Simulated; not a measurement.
# As10Ge6, a composed functional: a self-consistent calculation at fixed positions

Program: an electronic-structure code (development build), plane waves with its own PAW datasets. The cell is a known structure type with other elements put in, at an estimated volume. It was generated, and needn't be a real material.

## Input

Lengths are in Å, energies in eV and positions fractional. Keys for the starting density, mixing and convergence are left out.

```yaml
crystal:
  lattice:
    - [4.030298, 6.980681, 0.0]
    - [-4.030298, 6.980681, 0.0]
    - [0.0, 0.0, 6.10791]
  atoms:
    - { symbol: As, position: [0.3333, 0.3334, 0.0] }
    - { symbol: As, position: [0.6666, 0.6667, 0.5] }
    - { symbol: As, position: [0.6667, 0.6666, 0.0] }
    - { symbol: As, position: [0.3334, 0.3333, 0.5] }
    - { symbol: Ge, position: [0.6047, 0.3953, 0.25] }
    - { symbol: Ge, position: [0.6047, 0.0, 0.75] }
    - { symbol: Ge, position: [0.0, 0.6047, 0.25] }
    - { symbol: Ge, position: [0.3953, 0.6047, 0.75] }
    - { symbol: Ge, position: [0.3953, 0.0, 0.25] }
    - { symbol: Ge, position: [0.0, 0.3953, 0.75] }
    - { symbol: As, position: [0.2415, 0.7585, 0.25] }
    - { symbol: As, position: [0.2415, 0.0, 0.75] }
    - { symbol: As, position: [0.0, 0.2415, 0.25] }
    - { symbol: As, position: [0.7585, 0.2415, 0.75] }
    - { symbol: As, position: [0.7585, 0.0, 0.25] }
    - { symbol: As, position: [0.0, 0.7585, 0.75] }
kpoints:
  mp_grid: { grid: [3, 3, 3], shift: [0.0, 0.0, 0.0] }
magnetization:
  spin_polarized: false
scf:
  occupations: { method: fermi_dirac, width: 0.0118 }
  lower_state_search: "off"
hamiltonian:
  pseudopotentials: { kind: paw }
  xc: { exchange: { rpw86: 0.12, pbe: 0.88 }, correlation: pbe }
basis:
  ecutwfc: 420
```

## Result

- Free energy: -74384.3425 eV per cell, -4649.0214 eV per atom (its zero depends on the PAW datasets)
- Energy extrapolated to zero smearing: -74384.3369 eV per cell
- Valence electrons: 234
- k-points at the start of the run: 10
- Spin: not polarised

Electrons near each atom are the smooth valence density's integral over a sphere (radii in Å: As 1.40, Ge 1.40). The spheres may overlap, only waves up to 11 Å⁻¹ are summed, and the values aren't ionic charges.

| Atom | Electrons |
|---|---|
| As 1 | 13.69 |
| As 2 | 13.69 |
| As 3 | 13.69 |
| As 4 | 13.69 |
| Ge 5 | 12.64 |
| Ge 6 | 12.64 |
| Ge 7 | 12.64 |
| Ge 8 | 12.64 |
| Ge 9 | 12.64 |
| Ge 10 | 12.64 |
| As 11 | 13.64 |
| As 12 | 13.64 |
| As 13 | 13.64 |
| As 14 | 13.64 |
| As 15 | 13.64 |
| As 16 | 13.64 |

Long-wave Fourier components of the smooth valence density, as its integral over the cell times exp(-iG·r), in electrons:

| h k l | d, Å | Re | Im |
|---|---|---|---|
| 1 1 0 | 6.981 | -12.0 | 0.00 |
| 1 0 0 | 6.981 | -12.0 | 0.00 |
| 0 1 0 | 6.981 | -12.0 | 0.00 |
| 2 1 0 | 4.030 | -3.33 | 0.00 |
| 1 2 0 | 4.030 | -3.33 | 0.00 |
| 1 -1 0 | 4.030 | -3.33 | 0.00 |
| 2 2 0 | 3.490 | -12.2 | 0.00 |
| 2 0 0 | 3.490 | -12.2 | 0.00 |
| 0 2 0 | 3.490 | -12.2 | 0.00 |
| 2 1 1 | 3.364 | 4.24 | 0.00 |
| 2 1 -1 | 3.364 | -4.24 | 0.00 |
| 1 2 1 | 3.364 | -4.24 | 0.00 |
| 1 2 -1 | 3.364 | 4.24 | 0.00 |
| 1 -1 1 | 3.364 | -4.24 | 0.00 |

This state isn't known to be the ground state.
